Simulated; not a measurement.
# Ag6Se4Rb2, PBE: a self-consistent calculation at fixed positions

Program: an electronic-structure code (development build), plane waves with its own PAW datasets. The cell is a slab in vacuum. It was generated, and needn't be a real material.

## Input

Lengths are in Å, energies in eV and positions fractional. Keys for the starting density, mixing and convergence are left out.

```yaml
crystal:
  lattice:
    - [4.577549, 0.0, 0.0]
    - [-1.22123, -14.148993, 0.0]
    - [0.0, 0.0, 20.92703606]
  atoms:
    - { symbol: Ag, position: [0.921606, 0.831976, 0.50154162] }
    - { symbol: Ag, position: [0.801455, 0.622944, 0.49998251] }
    - { symbol: Se, position: [0.429883, 0.894139, 0.44551495] }
    - { symbol: Se, position: [0.265942, 0.553373, 0.55612716] }
    - { symbol: Ag, position: [0.348158, 0.724305, 0.5812431] }
    - { symbol: Ag, position: [0.37374, 0.723376, 0.42841095] }
    - { symbol: Ag, position: [0.451665, 0.92946, 0.57280196] }
    - { symbol: Ag, position: [0.259071, 0.523768, 0.43026647] }
    - { symbol: Se, position: [0.172344, 0.342182, 0.40617314] }
    - { symbol: Se, position: [0.541029, 0.10564, 0.59382686] }
    - { symbol: Rb, position: [0.046512, 0.098051, 0.46121693] }
    - { symbol: Rb, position: [0.667545, 0.354844, 0.54206077] }
kpoints:
  mp_grid: { grid: [4, 2, 1], shift: [0.0, 0.5, 0.0] }
magnetization:
  spin_polarized: false
scf:
  occupations: { method: fermi_dirac }
  lower_state_search: "off"
hamiltonian:
  pseudopotentials: { kind: paw }
  xc: pbe
efield:
  axis: 3
  dipole_correction: true
  amplitude: 0.008
basis:
  ecutwfc: 420
```

## Result

- Free energy: -73954.0632 eV per cell, -6162.8386 eV per atom (its zero depends on the PAW datasets)
- Energy extrapolated to zero smearing: -73953.9269 eV per cell
- Valence electrons: 196
- k-points at the start of the run: 4
- Spin: not polarised

Electrons near each atom are the smooth valence density's integral over a sphere (radii in Å: Ag 1.40, Se 1.40, Rb 1.40). The spheres may overlap, only waves up to 11 Å⁻¹ are summed, and the values aren't ionic charges.

| Atom | Electrons |
|---|---|
| Ag 1 | 17.94 |
| Ag 2 | 17.94 |
| Se 3 | 14.99 |
| Se 4 | 14.97 |
| Ag 5 | 17.95 |
| Ag 6 | 18.00 |
| Ag 7 | 17.96 |
| Ag 8 | 17.95 |
| Se 9 | 14.78 |
| Se 10 | 14.81 |
| Rb 11 | 7.44 |
| Rb 12 | 7.44 |

Long-wave Fourier components of the smooth valence density, as its integral over the cell times exp(-iG·r), in electrons:

| h k l | d, Å | Re | Im |
|---|---|---|---|
| 0 0 1 | 20.927 | -178 | 1.84 |
| 0 1 0 | 14.149 | -8.76 | 56.8 |
| 0 1 1 | 11.721 | 5.08 | -39.9 |
| 0 1 -1 | 11.721 | 11.9 | -69.2 |
| 0 0 2 | 10.463 | 130 | -2.60 |
| 0 1 2 | 8.413 | -2.56 | 24.7 |
| 0 1 -2 | 8.413 | -12.6 | 71.1 |
| 0 2 0 | 7.074 | -0.49 | -0.82 |
| 0 0 3 | 6.976 | -67.2 | 1.71 |
| 0 2 1 | 6.702 | 12.2 | 4.54 |
| 0 2 -1 | 6.702 | -12.2 | -3.31 |
| 0 1 3 | 6.257 | 2.08 | -15.2 |
| 0 1 -3 | 6.257 | 10.0 | -59.6 |
| 0 2 2 | 5.861 | -18.1 | -6.68 |

This state isn't known to be the ground state.
